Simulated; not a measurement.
# SnTl2Cl6, HSE06: a self-consistent calculation at fixed positions

Program: an electronic-structure code (development build), plane waves with its own PAW datasets. The cell is strained, with displaced atoms. It was generated, and needn't be a real material.

## Input

Lengths are in Å, energies in eV and positions fractional. Keys for the starting density, mixing and convergence are left out.

```yaml
crystal:
  lattice:
    - [0.023808, 5.035644, 4.890574]
    - [4.881033, -0.037209, 4.951591]
    - [4.808283, 5.023911, 0.035541]
  atoms:
    - { symbol: Sn, position: [0.965718, 0.010465, 0.999053] }
    - { symbol: Tl, position: [0.234304, 0.216487, 0.297623] }
    - { symbol: Tl, position: [0.753268, 0.727955, 0.744963] }
    - { symbol: Cl, position: [0.790748, 0.230874, 0.244196] }
    - { symbol: Cl, position: [0.248593, 0.713653, 0.251781] }
    - { symbol: Cl, position: [0.223958, 0.774961, 0.758284] }
    - { symbol: Cl, position: [0.738854, 0.267955, 0.76615] }
    - { symbol: Cl, position: [0.264186, 0.197203, 0.762893] }
    - { symbol: Cl, position: [0.767439, 0.763173, 0.230977] }
kpoints:
  mp_grid: { grid: [2, 2, 2], shift: [0, 0, 0] }
magnetization:
  spin_polarized: false
scf:
  occupations: { method: cold, width: 0.2235 }
hamiltonian:
  pseudopotentials: { kind: paw }
  xc: hse06
basis:
  ecutwfc: 420
```

## Result

The hybrid ran on the mesh above. Its free energy and density were then corrected to a 3×3×3 mesh, by adding the change that a PBE run showed between the two meshes.

- Free energy: -35412.9921 eV per cell, -3934.7769 eV per atom (its zero depends on the PAW datasets)
- Valence electrons: 82
- k-points at the start of the run: 8
- Spin: not polarised

Electrons near each atom are the smooth valence density's integral over a sphere (radii in Å: Sn 1.40, Tl 1.40, Cl 1.28). The spheres may overlap, only waves up to 11 Å⁻¹ are summed, and the values aren't ionic charges.

| Atom | Electrons |
|---|---|
| Sn 1 | 12.63 |
| Tl 2 | 11.10 |
| Tl 3 | 11.09 |
| Cl 4 | 6.30 |
| Cl 5 | 6.21 |
| Cl 6 | 6.31 |
| Cl 7 | 6.29 |
| Cl 8 | 6.27 |
| Cl 9 | 6.36 |

Long-wave Fourier components of the smooth valence density, as its integral over the cell times exp(-iG·r), in electrons:

| h k l | d, Å | Re | Im |
|---|---|---|---|
| 0 1 0 | 5.754 | 14.3 | -0.38 |
| 1 1 1 | 5.698 | 16.0 | 1.89 |
| 1 0 0 | 5.658 | 14.6 | 2.11 |
| 0 0 1 | 5.640 | 10.3 | 0.47 |
| 1 0 1 | 5.048 | 1.62 | 3.05 |
| 1 1 0 | 4.902 | 2.50 | -2.42 |
| 0 1 1 | 4.832 | 1.94 | 0.42 |
| 0 1 -1 | 3.526 | 15.9 | 2.17 |
| 2 1 1 | 3.508 | 15.6 | 4.03 |
| 1 -1 0 | 3.508 | 16.2 | -1.08 |
| 1 2 1 | 3.476 | 15.9 | 5.02 |
| 1 1 2 | 3.474 | 16.0 | 1.97 |
| 1 0 -1 | 3.408 | 15.7 | 6.52 |
| 1 -1 1 | 3.042 | 11.2 | 2.24 |

This state isn't known to be the ground state.
